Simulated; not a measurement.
# RbCu2S2, r2SCAN +U with spin-orbit coupling: a self-consistent calculation at fixed positions

Program: an electronic-structure code (development build), plane waves with its own PAW datasets. The cell is a known structure type with other elements put in, then strained and with its atoms displaced. It was generated, and needn't be a real material.

## Input

Lengths are in Å, energies in eV and positions fractional. Keys for the starting density, mixing and convergence are left out.

```yaml
crystal:
  lattice:
    - [-0.002803, 3.920404, -0.010191]
    - [3.931673, -0.002803, 0.001651]
    - [1.961511, 1.97685, -6.967802]
  atoms:
    - { symbol: Rb, position: [0.940995, 0.995, 0.021255] }
    - { symbol: Cu, position: [0.654042, 0.320922, 0.533702], spin: 1, spin_axis: [0.26141, 0.26345, -0.92858] }
    - { symbol: Cu, position: [0.299326, 0.697553, 0.517725], spin: 1, spin_axis: [0.26141, 0.26345, -0.92858] }
    - { symbol: S, position: [0.427166, 0.372083, 0.288036] }
    - { symbol: S, position: [0.593864, 0.6274, 0.711219] }
kpoints:
  mp_grid: { grid: [5, 5, 3], shift: [0.5, 0.5, 0.5] }
magnetization:
  noncollinear: true
  spin_orbit: true
scf:
  occupations: { method: fermi_dirac }
hamiltonian:
  pseudopotentials: { kind: paw_fr }
  xc: r2scan
  hubbard:
    projectors: all-electron-ortho-atomic
    sites: [{ species: Cu, l: d, u: 3.34, j: 0.9 }]
basis:
  ecutwfc: 500
```

## Result

- Free energy: -18345.0439 eV per cell, -3669.0088 eV per atom (its zero depends on the PAW datasets)
- Energy extrapolated to zero smearing: -18344.9966 eV per cell
- Valence electrons: 59
- k-points at the start of the run: 75
- Spin: spinor wavefunctions, with every site's spin moment under 0.01 μB

Electrons near each atom are the smooth valence density's integral over a sphere (radii in Å: Rb 1.40, Cu 1.40, S 1.32). The spheres may overlap, only waves up to 11 Å⁻¹ are summed, and the values aren't ionic charges.

| Atom | Electrons |
|---|---|
| Rb 1 | 7.49 |
| Cu 2 | 19.27 |
| Cu 3 | 19.07 |
| S 4 | 5.36 |
| S 5 | 5.72 |

Eigenvalues of the Hubbard occupation matrices (spin and orbital together):

- Cu 2 3d: 0.91 0.92 0.98 0.98 0.99 0.99 0.99 0.99 0.99 0.99
- Cu 3 3d: 0.92 0.92 0.98 0.98 0.99 0.99 0.99 0.99 0.99 0.99

Long-wave Fourier components of the smooth valence density, as its integral over the cell times exp(-iG·r), in electrons:

| h k l | d, Å | Re | Im |
|---|---|---|---|
| 0 0 1 | 6.963 | -30.4 | 4.72 |
| 0 1 0 | 3.785 | -11.8 | 0.84 |
| 0 1 1 | 3.783 | 14.6 | -3.50 |
| 1 0 1 | 3.779 | 15.8 | 1.22 |
| 1 0 0 | 3.769 | -15.2 | 0.28 |
| 0 0 2 | 3.482 | 28.0 | -11.1 |
| 1 0 2 | 3.003 | -0.67 | 1.91 |
| 0 1 -1 | 3.002 | 18.3 | 1.68 |
| 0 1 2 | 2.999 | -3.70 | 4.20 |
| 1 0 -1 | 2.988 | 20.7 | 6.07 |
| 1 -1 0 | 2.778 | -10.2 | -2.83 |
| 1 1 1 | 2.774 | -20.4 | 2.84 |
| 1 -1 1 | 2.584 | 20.2 | 1.62 |
| 1 1 2 | 2.580 | 27.0 | -5.72 |

This state isn't known to be the ground state.
